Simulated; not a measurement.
# O7Bi4Li4, r2SCAN: a self-consistent calculation at fixed positions

Program: an electronic-structure code (development build), plane waves with its own PAW datasets. The cell is a crystal's, with a point defect. It was generated, and needn't be a real material.

## Input

Lengths are in Å, energies in eV and positions fractional. Keys for the starting density, mixing and convergence are left out.

```yaml
crystal:
  lattice:
    - [-0.045398, -0.079786, 4.949963]
    - [-0.01727, -5.008843, 0.083168]
    - [9.016139, 2.574232, -2.598543]
  atoms:
    - { symbol: O, position: [0.090965, 0.297327, 0.171251] }
    - { symbol: O, position: [0.879631, 0.702606, 0.832055] }
    - { symbol: O, position: [0.584649, 0.858914, 0.189504] }
    - { symbol: O, position: [0.395009, 0.110616, 0.834491] }
    - { symbol: O, position: [0.202919, 0.970791, 0.400478] }
    - { symbol: O, position: [0.824954, 0.028758, 0.561392] }
    - { symbol: O, position: [0.249718, 0.564767, 0.585476] }
    - { symbol: Bi, position: [0.056819, 0.849454, 0.192561] }
    - { symbol: Bi, position: [0.923092, 0.101325, 0.81827] }
    - { symbol: Bi, position: [0.575977, 0.322695, 0.182789] }
    - { symbol: Bi, position: [0.404459, 0.661141, 0.830456] }
    - { symbol: Li, position: [0.567465, 0.241781, 0.518193] }
    - { symbol: Li, position: [0.006632, 0.726889, 0.486938] }
    - { symbol: Li, position: [0.516687, 0.745768, 0.491768] }
    - { symbol: Li, position: [0.958466, 0.229346, 0.500278] }
kpoints:
  mp_grid: { grid: [4, 4, 2], shift: [0.0, 0.5, 0.5] }
magnetization:
  spin_polarized: false
scf:
  occupations: { method: fermi_dirac }
  lower_state_search: "off"
hamiltonian:
  pseudopotentials: { kind: paw }
  xc: r2scan
total_charge: -1
basis:
  ecutwfc: 500
```

## Result

- Free energy: -54434.8976 eV per cell, -3628.9932 eV per atom (its zero depends on the PAW datasets)
- Energy extrapolated to zero smearing: -54434.8589 eV per cell
- Valence electrons: 115
- k-points at the start of the run: 16
- Spin: not polarised

Electrons near each atom are the smooth valence density's integral over a sphere (radii in Å: O 0.95, Bi 1.40, Li 1.40). The spheres may overlap, only waves up to 11 Å⁻¹ are summed, and the values aren't ionic charges.

| Atom | Electrons |
|---|---|
| O 1 | 5.59 |
| O 2 | 5.67 |
| O 3 | 5.60 |
| O 4 | 5.62 |
| O 5 | 5.84 |
| O 6 | 5.82 |
| O 7 | 5.69 |
| Bi 8 | 13.07 |
| Bi 9 | 12.82 |
| Bi 10 | 12.78 |
| Bi 11 | 12.74 |
| Li 12 | 3.83 |
| Li 13 | 4.50 |
| Li 14 | 3.20 |
| Li 15 | 4.72 |

Long-wave Fourier components of the smooth valence density, as its integral over the cell times exp(-iG·r), in electrons:

| h k l | d, Å | Re | Im |
|---|---|---|---|
| 0 0 1 | 8.983 | 7.30 | 0.29 |
| 0 1 -1 | 4.831 | 2.59 | 0.77 |
| 0 1 0 | 4.815 | 14.8 | 4.60 |
| 1 0 -1 | 4.792 | -3.73 | 2.29 |
| 1 0 0 | 4.748 | 4.91 | -3.76 |
| 0 0 2 | 4.492 | -22.8 | -0.15 |
| 0 1 -2 | 3.853 | 3.98 | -8.54 |
| 1 0 -2 | 3.849 | -4.11 | 0.17 |
| 0 1 1 | 3.829 | -6.39 | -2.69 |
| 1 0 1 | 3.781 | -4.75 | 2.35 |
| 1 1 -1 | 3.578 | -3.07 | -5.40 |
| 1 -1 0 | 3.463 | 6.04 | 4.23 |
| 1 1 -2 | 3.344 | -21.5 | 1.11 |
| 1 1 0 | 3.304 | 21.7 | 7.01 |

This state isn't known to be the ground state.
